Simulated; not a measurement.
# HGe2, a composed functional: a self-consistent calculation at fixed positions

Program: an electronic-structure code (development build), plane waves with its own PAW datasets. The cell is a known structure type with other elements put in, at an estimated volume. It was generated, and needn't be a real material.

## Input

Lengths are in Å, energies in eV and positions fractional. Keys for the starting density, mixing and convergence are left out.

```yaml
crystal:
  lattice:
    - [0.0, 3.05381, 0.0]
    - [3.05381, 0.0, 0.0]
    - [1.526905, 1.526905, -4.102408]
  atoms:
    - { symbol: H, position: [0.0, 0.0, 0.0] }
    - { symbol: Ge, position: [0.333, 0.333, 0.334] }
    - { symbol: Ge, position: [0.667, 0.667, 0.666] }
kpoints:
  mp_grid: { grid: [4, 4, 3], shift: [0, 0, 0] }
magnetization:
  spin_polarized: false
scf:
  occupations: { method: gaussian, width: 0.0399 }
hamiltonian:
  pseudopotentials: { kind: paw }
  xc: { preset: r2scan0, exx: 0.373 }
basis:
  ecutwfc: 500
```

## Result

The hybrid ran on the mesh above. Its free energy and density were then corrected to a 6×6×5 mesh, by adding the change that an r2SCAN run showed between the two meshes.

- Free energy: -8615.7950 eV per cell, -2871.9317 eV per atom (its zero depends on the PAW datasets)
- Valence electrons: 29
- k-points at the start of the run: 17
- Spin: not polarised

Electrons near each atom are the smooth valence density's integral over a sphere (radii in Å: H 0.66, Ge 1.40). The spheres may overlap, only waves up to 11 Å⁻¹ are summed, and the values aren't ionic charges.

| Atom | Electrons |
|---|---|
| H 1 | 0.51 |
| Ge 2 | 13.05 |
| Ge 3 | 13.05 |

Long-wave Fourier components of the smooth valence density, as its integral over the cell times exp(-iG·r), in electrons:

| h k l | d, Å | Re | Im |
|---|---|---|---|
| 0 0 1 | 4.102 | -10.4 | 0.00 |
| 0 1 0 | 2.862 | -8.70 | 0.00 |
| 0 1 1 | 2.862 | -8.69 | 0.00 |
| 1 0 0 | 2.862 | -8.70 | 0.00 |
| 1 0 1 | 2.862 | -8.69 | 0.00 |
| 1 1 1 | 2.159 | 15.9 | 0.00 |
| 1 -1 0 | 2.159 | 15.9 | 0.00 |
| 0 0 2 | 2.051 | -6.77 | 0.00 |
| 0 1 2 | 2.037 | 15.2 | 0.00 |
| 0 1 -1 | 2.037 | 15.2 | 0.00 |
| 1 0 2 | 2.037 | 15.2 | 0.00 |
| 1 0 -1 | 2.037 | 15.2 | 0.00 |
| 1 1 0 | 1.911 | -6.70 | 0.00 |
| 1 1 2 | 1.911 | -6.67 | 0.00 |

This state isn't known to be the ground state.
